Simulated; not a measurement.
# Cd10K4, a composed functional: a self-consistent calculation at fixed positions

Program: an electronic-structure code (development build), plane waves with its own PAW datasets. The cell is a known structure type with other elements put in, at an estimated volume, with no exact symmetry. It was generated, and needn't be a real material.

## Input

Lengths are in Å, energies in eV and positions fractional. Keys for the starting density, mixing and convergence are left out.

```yaml
crystal:
  lattice:
    - [7.13460446, -0.20115537, -0.05559907]
    - [-0.21074791, 7.69517094, 0.00634368]
    - [-3.26125968, 0.09608848, 6.56860544]
  atoms:
    - { symbol: Cd, position: [0.368764, 0.10895, 0.085921] }
    - { symbol: Cd, position: [0.694791, 0.646662, 0.446435] }
    - { symbol: Cd, position: [0.666037, 0.883411, 0.934051] }
    - { symbol: Cd, position: [0.33875, 0.400655, 0.574238] }
    - { symbol: Cd, position: [0.40318, 0.375736, 0.289523] }
    - { symbol: Cd, position: [0.60318, 0.913038, 0.270047] }
    - { symbol: Cd, position: [0.606472, 0.595388, 0.76033] }
    - { symbol: Cd, position: [0.388804, 0.136797, 0.76992] }
    - { symbol: K, position: [0.148588, 0.829599, 0.423092] }
    - { symbol: K, position: [0.829508, 0.334541, 0.067488] }
    - { symbol: K, position: [0.82379, 0.15919, 0.595199] }
    - { symbol: K, position: [0.19034, 0.631243, 0.950414] }
    - { symbol: Cd, position: [0.99988, 0.995224, 0.992987] }
    - { symbol: Cd, position: [0.017321, 0.517023, 0.522345] }
kpoints:
  mp_grid: { grid: [3, 3, 3], shift: [0.5, 0.5, 0.0] }
magnetization:
  spin_polarized: false
scf:
  occupations: { method: fermi_dirac, width: 0.0292 }
  lower_state_search: "off"
hamiltonian:
  pseudopotentials: { kind: paw }
  xc: { exchange: { rpw86: 0.47, b88: 0.53 }, correlation: lyp }
basis:
  ecutwfc: 420
```

## Result

- Free energy: -89021.8374 eV per cell, -6358.7027 eV per atom (its zero depends on the PAW datasets)
- Energy extrapolated to zero smearing: -89021.8315 eV per cell
- Valence electrons: 236
- k-points at the start of the run: 14
- Spin: not polarised

Electrons near each atom are the smooth valence density's integral over a sphere (radii in Å: Cd 1.40, K 1.40). The spheres may overlap, only waves up to 11 Å⁻¹ are summed, and the values aren't ionic charges.

| Atom | Electrons |
|---|---|
| Cd 1 | 19.40 |
| Cd 2 | 19.18 |
| Cd 3 | 19.13 |
| Cd 4 | 19.51 |
| Cd 5 | 19.08 |
| Cd 6 | 19.27 |
| Cd 7 | 19.15 |
| Cd 8 | 19.10 |
| K 9 | 7.93 |
| K 10 | 7.92 |
| K 11 | 7.94 |
| K 12 | 7.92 |
| Cd 13 | 19.08 |
| Cd 14 | 19.15 |

Long-wave Fourier components of the smooth valence density, as its integral over the cell times exp(-iG·r), in electrons:

| h k l | d, Å | Re | Im |
|---|---|---|---|
| 0 1 0 | 7.686 | 0.15 | -0.58 |
| 0 0 1 | 6.543 | -3.15 | 3.96 |
| 1 0 0 | 6.360 | -44.2 | 2.53 |
| 1 0 -1 | 6.155 | -1.38 | -1.53 |
| 1 -1 0 | 5.023 | 42.2 | -2.77 |
| 0 1 1 | 4.985 | 67.8 | -15.6 |
| 0 1 -1 | 4.980 | 65.8 | 6.92 |
| 1 -1 -1 | 4.922 | -6.17 | -10.4 |
| 1 1 0 | 4.786 | -48.1 | 16.5 |
| 1 1 -1 | 4.695 | -2.81 | -13.3 |
| 0 2 0 | 3.843 | 37.4 | -4.04 |
| 1 0 1 | 3.786 | -2.60 | 5.03 |
| 1 0 -2 | 3.657 | 83.0 | 12.5 |
| 2 0 -1 | 3.561 | 4.28 | 5.16 |

This state isn't known to be the ground state.
